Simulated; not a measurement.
# YbSbO6K2, PBE: a self-consistent calculation at fixed positions

Program: an electronic-structure code (development build), plane waves with its own PAW datasets. The cell is a known structure type with other elements put in, then strained and with its atoms displaced. It was generated, and needn't be a real material.

## Input

Lengths are in Å, energies in eV and positions fractional. Keys for the starting density, mixing and convergence are left out.

```yaml
crystal:
  lattice:
    - [0.000346, 4.278651, 4.284896]
    - [4.150587, 0.047556, 4.237686]
    - [4.22441, 4.305264, -0.026267]
  atoms:
    - { symbol: Yb, position: [0.570272, 0.461276, 0.524663] }
    - { symbol: Sb, position: [0.990419, 0.954351, 0.018592] }
    - { symbol: O, position: [0.753531, 0.261487, 0.231412] }
    - { symbol: O, position: [0.250323, 0.74612, 0.26415] }
    - { symbol: O, position: [0.260083, 0.757342, 0.751727] }
    - { symbol: O, position: [0.752882, 0.196327, 0.78195] }
    - { symbol: O, position: [0.212312, 0.254332, 0.741546] }
    - { symbol: O, position: [0.739082, 0.775833, 0.247844] }
    - { symbol: K, position: [0.193804, 0.256768, 0.244023] }
    - { symbol: K, position: [0.76693, 0.750617, 0.760451] }
kpoints:
  mp_grid: { grid: [4, 4, 4], shift: [0.0, 0.5, 0.0] }
magnetization:
  spin_polarized: false
scf:
  occupations: { method: fermi_dirac }
  lower_state_search: "off"
hamiltonian:
  pseudopotentials: { kind: paw }
  xc: pbe
basis:
  ecutwfc: 420
```

## Result

- Free energy: -26759.2490 eV per cell, -2675.9249 eV per atom (its zero depends on the PAW datasets)
- Energy extrapolated to zero smearing: -26758.9972 eV per cell
- Valence electrons: 93
- k-points at the start of the run: 32
- Spin: not polarised

Electrons near each atom are the smooth valence density's integral over a sphere (radii in Å: Yb 1.40, Sb 1.40, O 0.95, K 1.40). The spheres may overlap, only waves up to 11 Å⁻¹ are summed, and the values aren't ionic charges.

| Atom | Electrons |
|---|---|
| Yb 1 | 22.47 |
| Sb 2 | 13.63 |
| O 3 | 5.55 |
| O 4 | 5.46 |
| O 5 | 5.63 |
| O 6 | 5.76 |
| O 7 | 5.43 |
| O 8 | 5.77 |
| K 9 | 7.87 |
| K 10 | 7.87 |

Long-wave Fourier components of the smooth valence density, as its integral over the cell times exp(-iG·r), in electrons:

| h k l | d, Å | Re | Im |
|---|---|---|---|
| 0 0 1 | 4.948 | -6.55 | 1.68 |
| 1 1 1 | 4.907 | -9.53 | 9.43 |
| 1 0 0 | 4.906 | -2.73 | 9.88 |
| 0 1 0 | 4.834 | -6.36 | -1.28 |
| 1 1 0 | 4.274 | 26.9 | -1.27 |
| 1 0 1 | 4.268 | 24.8 | -9.08 |
| 0 1 1 | 4.186 | 27.2 | 3.80 |
| 2 1 1 | 3.028 | 20.1 | -10.5 |
| 1 0 -1 | 3.017 | 25.2 | -0.73 |
| 1 1 2 | 3.015 | 23.5 | -4.19 |
| 0 1 -1 | 3.012 | 24.8 | 7.01 |
| 1 2 1 | 2.965 | 24.2 | 5.91 |
| 1 -1 0 | 2.963 | 21.6 | -7.10 |
| 1 1 -1 | 2.585 | -5.58 | 4.39 |

This state isn't known to be the ground state.
